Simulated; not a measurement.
# Te6Cr2Pd2, BLYP: a self-consistent calculation at fixed positions

Program: an electronic-structure code (development build), plane waves with its own PAW datasets. The cell is a known structure type with other elements put in, at an estimated volume. It was generated, and needn't be a real material.

## Input

Lengths are in Å, energies in eV and positions fractional. Keys for the starting density, mixing and convergence are left out.

```yaml
crystal:
  lattice:
    - [6.696316, 0.0, 0.0]
    - [-3.348158, 5.799182, 0.0]
    - [-3.348158, 1.933061, 6.701852]
  atoms:
    - { symbol: Te, position: [0.9112, 0.7188, 0.7446] }
    - { symbol: Te, position: [0.2812, 0.4478, 0.7446] }
    - { symbol: Te, position: [0.5522, 0.0888, 0.7446] }
    - { symbol: Te, position: [0.0888, 0.2812, 0.2554] }
    - { symbol: Te, position: [0.7188, 0.5522, 0.2554] }
    - { symbol: Te, position: [0.4478, 0.9112, 0.2554] }
    - { symbol: Cr, position: [0.3302, 0.6698, 0.9906] }
    - { symbol: Cr, position: [0.6698, 0.3302, 0.0094] }
    - { symbol: Pd, position: [0.059, 0.941, 0.177] }
    - { symbol: Pd, position: [0.941, 0.059, 0.823] }
kpoints:
  mp_grid: { grid: [3, 3, 3], shift: [0.0, 0.0, 0.0] }
magnetization:
  spin_polarized: false
scf:
  occupations: { method: cold, width: 0.04 }
  lower_state_search: "off"
hamiltonian:
  pseudopotentials: { kind: paw }
  xc: blyp
basis:
  ecutwfc: 420
```

## Result

- Free energy: -62725.0871 eV per cell, -6272.5087 eV per atom (its zero depends on the PAW datasets)
- Energy extrapolated to zero smearing: -62725.0864 eV per cell
- Valence electrons: 160
- k-points at the start of the run: 6
- Spin: not polarised

Electrons near each atom are the smooth valence density's integral over a sphere (radii in Å: Te 1.40, Cr 1.40, Pd 1.40). The spheres may overlap, only waves up to 11 Å⁻¹ are summed, and the values aren't ionic charges.

| Atom | Electrons |
|---|---|
| Te 1 | 14.16 |
| Te 2 | 14.16 |
| Te 3 | 14.16 |
| Te 4 | 14.16 |
| Te 5 | 14.16 |
| Te 6 | 14.16 |
| Cr 7 | 13.23 |
| Cr 8 | 13.23 |
| Pd 9 | 17.62 |
| Pd 10 | 17.62 |

Long-wave Fourier components of the smooth valence density, as its integral over the cell times exp(-iG·r), in electrons:

| h k l | d, Å | Re | Im |
|---|---|---|---|
| 0 0 1 | 6.702 | 37.0 | 0.00 |
| 0 1 0 | 5.572 | 9.59 | 0.00 |
| 1 0 0 | 5.572 | 9.59 | 0.00 |
| 1 -1 -1 | 5.572 | 9.59 | 0.00 |
| 0 1 1 | 5.023 | 6.67 | 0.00 |
| 1 0 -1 | 5.023 | 6.67 | 0.00 |
| 1 -1 0 | 5.023 | 6.67 | 0.00 |
| 0 1 -1 | 3.798 | -3.74 | 0.00 |
| 1 0 1 | 3.798 | -3.74 | 0.00 |
| 1 -1 -2 | 3.798 | -3.74 | 0.00 |
| 0 0 2 | 3.351 | -56.6 | 0.00 |
| 1 1 0 | 3.348 | 15.6 | 0.00 |
| 1 -2 -1 | 3.348 | 15.6 | 0.00 |
| 2 -1 -1 | 3.348 | 15.6 | 0.00 |

This state isn't known to be the ground state.
